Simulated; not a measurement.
# P2Cr2, a composed functional: a self-consistent calculation at fixed positions

Program: an electronic-structure code (development build), plane waves with its own PAW datasets. The cell is a known structure type with other elements put in, at an estimated volume. It was generated, and needn't be a real material.

## Input

Lengths are in Å, energies in eV and positions fractional. Keys for the starting density, mixing and convergence are left out.

```yaml
crystal:
  lattice:
    - [0.0, 3.24237905, 0.0]
    - [3.24237905, 0.0, 0.0]
    - [1.62118902, 1.62118902, -5.48584538]
  atoms:
    - { symbol: P, position: [0.416, 0.416, 0.168] }
    - { symbol: P, position: [0.166, 0.666, 0.668] }
    - { symbol: Cr, position: [0.0, 0.0, 0.0] }
    - { symbol: Cr, position: [0.75, 0.25, 0.5] }
kpoints:
  mp_grid: { grid: [6, 6, 4], shift: [0.5, 0.5, 0.5] }
magnetization:
  spin_polarized: false
scf:
  occupations: { method: gaussian, width: 0.0869 }
  lower_state_search: "off"
hamiltonian:
  pseudopotentials: { kind: paw }
  xc: { exchange: { rpw86: 0.8, slater: 0.2 }, correlation: pbe }
basis:
  ecutwfc: 420
```

## Result

- Free energy: -8275.6921 eV per cell, -2068.9230 eV per atom (its zero depends on the PAW datasets)
- Energy extrapolated to zero smearing: -8275.6783 eV per cell
- Valence electrons: 38
- k-points at the start of the run: 42
- Spin: not polarised

Electrons near each atom are the smooth valence density's integral over a sphere (radii in Å: P 1.39, Cr 1.40). The spheres may overlap, only waves up to 11 Å⁻¹ are summed, and the values aren't ionic charges.

| Atom | Electrons |
|---|---|
| P 1 | 4.75 |
| P 2 | 4.75 |
| Cr 3 | 13.51 |
| Cr 4 | 13.51 |

Long-wave Fourier components of the smooth valence density, as the integral over the cell of the density times exp(-iG·r), in electrons:

| h k l | d, Å | Re | Im |
|---|---|---|---|
| 0 1 0 | 3.109 | 7.02 | -8.89 |
| 0 1 1 | 3.109 | 7.02 | 8.89 |
| 1 0 0 | 3.109 | 8.89 | 7.02 |
| 1 0 1 | 3.109 | 8.89 | -7.02 |
| 0 0 2 | 2.743 | 16.1 | -2.39 |
| 0 1 2 | 2.426 | 8.91 | -6.98 |
| 1 0 2 | 2.426 | 6.98 | 8.91 |
| 0 1 -1 | 2.426 | 8.92 | 6.98 |
| 1 0 -1 | 2.426 | 6.98 | -8.92 |
| 1 1 0 | 2.115 | 14.4 | 0.83 |
| 1 1 2 | 2.115 | 14.4 | -0.83 |
| 1 -1 1 | 2.115 | 14.4 | -0.83 |
| 1 -1 -1 | 2.115 | 14.4 | 0.83 |
| 0 1 3 | 1.817 | 5.87 | 5.93 |

This state isn't known to be the ground state. Spin polarisation was switched off, and a magnetic state may lie much lower.
